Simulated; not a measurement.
# Si8Sr3Pd8, PBE: a self-consistent calculation at fixed positions

Program: an electronic-structure code (development build), plane waves with its own PAW datasets. The cell is a crystal's, with a point defect. It was generated, and needn't be a real material.

## Input

Lengths are in Å, energies in eV and positions fractional. Keys for the starting density, mixing and convergence are left out.

```yaml
crystal:
  lattice:
    - [2.134827, 6.325353, 4.83406]
    - [6.334856, -2.076812, 4.823022]
    - [2.092497, 2.09046, -4.792031]
  atoms:
    - { symbol: Si, position: [0.199252, 0.079197, 0.506321] }
    - { symbol: Si, position: [0.193115, 0.58992, 0.022806] }
    - { symbol: Si, position: [0.705601, 0.314022, 0.294658] }
    - { symbol: Si, position: [0.691935, 0.874106, 0.816154] }
    - { symbol: Si, position: [0.333441, 0.120981, 0.18908] }
    - { symbol: Si, position: [0.317202, 0.648537, 0.71991] }
    - { symbol: Si, position: [0.808693, 0.404366, 0.966709] }
    - { symbol: Si, position: [0.823431, 0.903955, 0.47295] }
    - { symbol: Sr, position: [0.995396, 0.997747, 0.048784] }
    - { symbol: Sr, position: [0.969799, 0.515649, 0.476265] }
    - { symbol: Sr, position: [0.526898, 0.738353, 0.247892] }
    - { symbol: Pd, position: [0.337976, 0.470025, 0.334276] }
    - { symbol: Pd, position: [0.35479, 0.965041, 0.803529] }
    - { symbol: Pd, position: [0.887327, 0.208124, 0.571797] }
    - { symbol: Pd, position: [0.8855, 0.677076, 0.040437] }
    - { symbol: Pd, position: [0.132787, 0.307982, 0.904726] }
    - { symbol: Pd, position: [0.1087, 0.836268, 0.427392] }
    - { symbol: Pd, position: [0.618007, 0.083416, 0.186486] }
    - { symbol: Pd, position: [0.641324, 0.536918, 0.671238] }
kpoints:
  mp_grid: { grid: [3, 3, 4], shift: [0.5, 0.5, 0.5] }
magnetization:
  spin_polarized: false
scf:
  occupations: { method: fermi_dirac }
  lower_state_search: "off"
hamiltonian:
  pseudopotentials: { kind: paw }
  xc: pbe
basis:
  ecutwfc: 420
```

## Result

- Free energy: -71509.2509 eV per cell, -3763.6448 eV per atom (its zero depends on the PAW datasets)
- Energy extrapolated to zero smearing: -71509.0901 eV per cell
- Valence electrons: 206
- k-points at the start of the run: 18
- Spin: not polarised

Electrons near each atom are the smooth valence density's integral over a sphere (radii in Å: Si 1.40, Sr 1.40, Pd 1.40). The spheres may overlap, only waves up to 11 Å⁻¹ are summed, and the values aren't ionic charges.

| Atom | Electrons |
|---|---|
| Si 1 | 4.03 |
| Si 2 | 3.80 |
| Si 3 | 4.14 |
| Si 4 | 3.63 |
| Si 5 | 3.92 |
| Si 6 | 3.66 |
| Si 7 | 3.76 |
| Si 8 | 3.62 |
| Sr 9 | 8.28 |
| Sr 10 | 8.21 |
| Sr 11 | 8.16 |
| Pd 12 | 17.53 |
| Pd 13 | 17.70 |
| Pd 14 | 17.76 |
| Pd 15 | 17.62 |
| Pd 16 | 17.50 |
| Pd 17 | 17.71 |
| Pd 18 | 17.79 |
| Pd 19 | 17.58 |

Long-wave Fourier components of the smooth valence density, as its integral over the cell times exp(-iG·r), in electrons:

| h k l | d, Å | Re | Im |
|---|---|---|---|
| 1 0 0 | 7.722 | 16.0 | -0.72 |
| 0 1 0 | 7.390 | -1.32 | 2.87 |
| 1 1 0 | 6.528 | -0.46 | -9.81 |
| 0 0 1 | 5.360 | -3.46 | -5.56 |
| 0 1 -1 | 5.082 | 1.97 | 3.47 |
| 1 1 -1 | 4.806 | -98.2 | 11.7 |
| 1 -1 0 | 4.627 | -1.60 | -2.07 |
| 1 0 -1 | 4.429 | -2.03 | -6.00 |
| 1 0 1 | 4.378 | 0.04 | 5.96 |
| 2 1 0 | 4.011 | 5.05 | 4.94 |
| 1 2 0 | 3.870 | 0.82 | 0.18 |
| 2 0 0 | 3.861 | 0.97 | 0.30 |
| 0 1 1 | 3.849 | 18.0 | -2.00 |
| 1 -1 1 | 3.843 | 9.51 | 0.69 |

This state isn't known to be the ground state.
